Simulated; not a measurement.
# Ce4O4Cd2S4, a composed functional: a self-consistent calculation at fixed positions

Program: an electronic-structure code (development build), plane waves with its own PAW datasets. The cell is a known structure type with other elements put in, then strained and with its atoms displaced. It was generated, and needn't be a real material.

## Input

Lengths are in Å, energies in eV and positions fractional. Keys for the starting density, mixing and convergence are left out.

```yaml
crystal:
  lattice:
    - [3.91317, 0.007034, 0.006865]
    - [0.007034, 3.983983, -0.012223]
    - [0.031582, -0.056231, 18.0728]
  atoms:
    - { symbol: Ce, position: [0.489956, 0.992424, 0.185914] }
    - { symbol: Ce, position: [0.518865, 0.000399, 0.682601] }
    - { symbol: Ce, position: [0.986653, 0.479354, 0.312014] }
    - { symbol: Ce, position: [0.006791, 0.528637, 0.811611] }
    - { symbol: O, position: [0.005827, 0.004503, 0.248732] }
    - { symbol: O, position: [0.482153, 0.502882, 0.749487] }
    - { symbol: O, position: [0.492968, 0.505874, 0.249568] }
    - { symbol: O, position: [0.003071, 0.000562, 0.753937] }
    - { symbol: Cd, position: [0.002861, 0.007747, 0.999617] }
    - { symbol: Cd, position: [0.491773, 0.505363, 0.496448] }
    - { symbol: S, position: [0.995481, 0.510052, 0.588309] }
    - { symbol: S, position: [0.979231, 0.506638, 0.092815] }
    - { symbol: S, position: [0.529691, 0.01313, 0.904372] }
    - { symbol: S, position: [0.498592, 0.986821, 0.406605] }
kpoints:
  mp_grid: { grid: [5, 5, 1], shift: [0.5, 0.5, 0.5] }
magnetization:
  spin_polarized: false
scf:
  occupations: { method: fermi_dirac }
  lower_state_search: "off"
hamiltonian:
  pseudopotentials: { kind: paw }
  xc: { exchange: { pbe: 0.63, rpw86: 0.37 }, correlation: pbesol }
total_charge: 1
basis:
  ecutwfc: 420
```

## Result

- Free energy: -48951.0705 eV per cell, -3496.5050 eV per atom (its zero depends on the PAW datasets)
- Energy extrapolated to zero smearing: -48950.5899 eV per cell
- Valence electrons: 135
- k-points at the start of the run: 13
- Spin: not polarised

Electrons near each atom are the smooth valence density's integral over a sphere (radii in Å: Ce 1.40, O 0.95, Cd 1.40, S 1.32). The spheres may overlap, only waves up to 11 Å⁻¹ are summed, and the values aren't ionic charges.

| Atom | Electrons |
|---|---|
| Ce 1 | 9.40 |
| Ce 2 | 9.32 |
| Ce 3 | 9.41 |
| Ce 4 | 9.45 |
| O 5 | 5.78 |
| O 6 | 5.76 |
| O 7 | 5.77 |
| O 8 | 5.76 |
| Cd 9 | 18.66 |
| Cd 10 | 18.71 |
| S 11 | 5.29 |
| S 12 | 5.26 |
| S 13 | 5.27 |
| S 14 | 5.28 |

Long-wave Fourier components of the smooth valence density, as its integral over the cell times exp(-iG·r), in electrons:

| h k l | d, Å | Re | Im |
|---|---|---|---|
| 0 0 1 | 18.073 | -0.18 | -0.55 |
| 0 0 2 | 9.036 | -6.04 | 0.59 |
| 0 0 3 | 6.024 | -0.94 | -0.56 |
| 0 0 4 | 4.518 | 41.7 | 0.76 |
| 0 1 0 | 3.984 | 0.13 | 0.95 |
| 1 0 0 | 3.913 | 0.11 | -0.24 |
| 0 1 -1 | 3.896 | 32.1 | -1.49 |
| 0 1 1 | 3.885 | 29.6 | -0.47 |
| 1 0 1 | 3.827 | 30.5 | 1.09 |
| 1 0 -1 | 3.822 | 31.0 | 0.23 |
| 0 1 -2 | 3.654 | -0.28 | 3.99 |
| 0 1 2 | 3.637 | 0.33 | -5.13 |
| 0 0 5 | 3.615 | 1.03 | -1.75 |
| 1 0 2 | 3.595 | -0.09 | 3.97 |

This state isn't known to be the ground state.
